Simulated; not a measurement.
# Pt2Si2Yb, PBE: a self-consistent calculation at fixed positions

Program: an electronic-structure code (development build), plane waves with its own PAW datasets. The cell is a known structure type with other elements put in, then strained and with its atoms displaced. It was generated, and needn't be a real material.

## Input

Lengths are in Å, energies in eV and positions fractional. Keys for the starting density, mixing and convergence are left out.

```yaml
crystal:
  lattice:
    - [0.015837, 4.109709, -0.074805]
    - [4.082765, 0.015837, 0.013622]
    - [2.032688, 2.154006, -5.044652]
  atoms:
    - { symbol: Pt, position: [0.723925, 0.223546, 0.523377] }
    - { symbol: Pt, position: [0.259459, 0.760932, 0.505192] }
    - { symbol: Si, position: [0.352647, 0.362534, 0.257076] }
    - { symbol: Si, position: [0.617948, 0.613478, 0.759014] }
    - { symbol: Yb, position: [0.986943, 0.997213, 0.010834] }
kpoints:
  mp_grid: { grid: [5, 5, 4], shift: [0.0, 0.5, 0.0] }
magnetization:
  spin_polarized: false
scf:
  occupations: { method: fermi_dirac }
  lower_state_search: "off"
hamiltonian:
  pseudopotentials: { kind: paw }
  xc: pbe
basis:
  ecutwfc: 420
```

## Result

- Free energy: -40117.0827 eV per cell, -8023.4165 eV per atom (its zero depends on the PAW datasets)
- Energy extrapolated to zero smearing: -40116.9952 eV per cell
- Valence electrons: 68
- k-points at the start of the run: 51
- Spin: not polarised

Electrons near each atom are the smooth valence density's integral over a sphere (radii in Å: Pt 1.40, Si 1.40, Yb 1.40). The spheres may overlap, only waves up to 11 Å⁻¹ are summed, and the values aren't ionic charges.

| Atom | Electrons |
|---|---|
| Pt 1 | 17.36 |
| Pt 2 | 17.35 |
| Si 3 | 3.90 |
| Si 4 | 3.99 |
| Yb 5 | 22.05 |

Long-wave Fourier components of the smooth valence density, as its integral over the cell times exp(-iG·r), in electrons:

| h k l | d, Å | Re | Im |
|---|---|---|---|
| 0 0 1 | 5.011 | -9.07 | 1.27 |
| 1 0 1 | 3.850 | 17.3 | 0.09 |
| 0 1 0 | 3.790 | 19.0 | 0.28 |
| 0 1 1 | 3.772 | 14.3 | -0.94 |
| 1 0 0 | 3.753 | 13.1 | 1.14 |
| 1 1 1 | 2.907 | -2.77 | 0.53 |
| 1 -1 0 | 2.884 | -3.07 | 1.00 |
| 1 0 2 | 2.639 | 16.1 | -0.83 |
| 0 1 -1 | 2.594 | 12.5 | 0.94 |
| 0 1 2 | 2.577 | 15.6 | -1.78 |
| 1 0 -1 | 2.547 | 18.4 | 2.76 |
| 1 1 2 | 2.538 | 32.7 | -1.96 |
| 1 -1 1 | 2.533 | 32.7 | -1.61 |
| 0 0 2 | 2.506 | 30.6 | -5.02 |

This state isn't known to be the ground state.
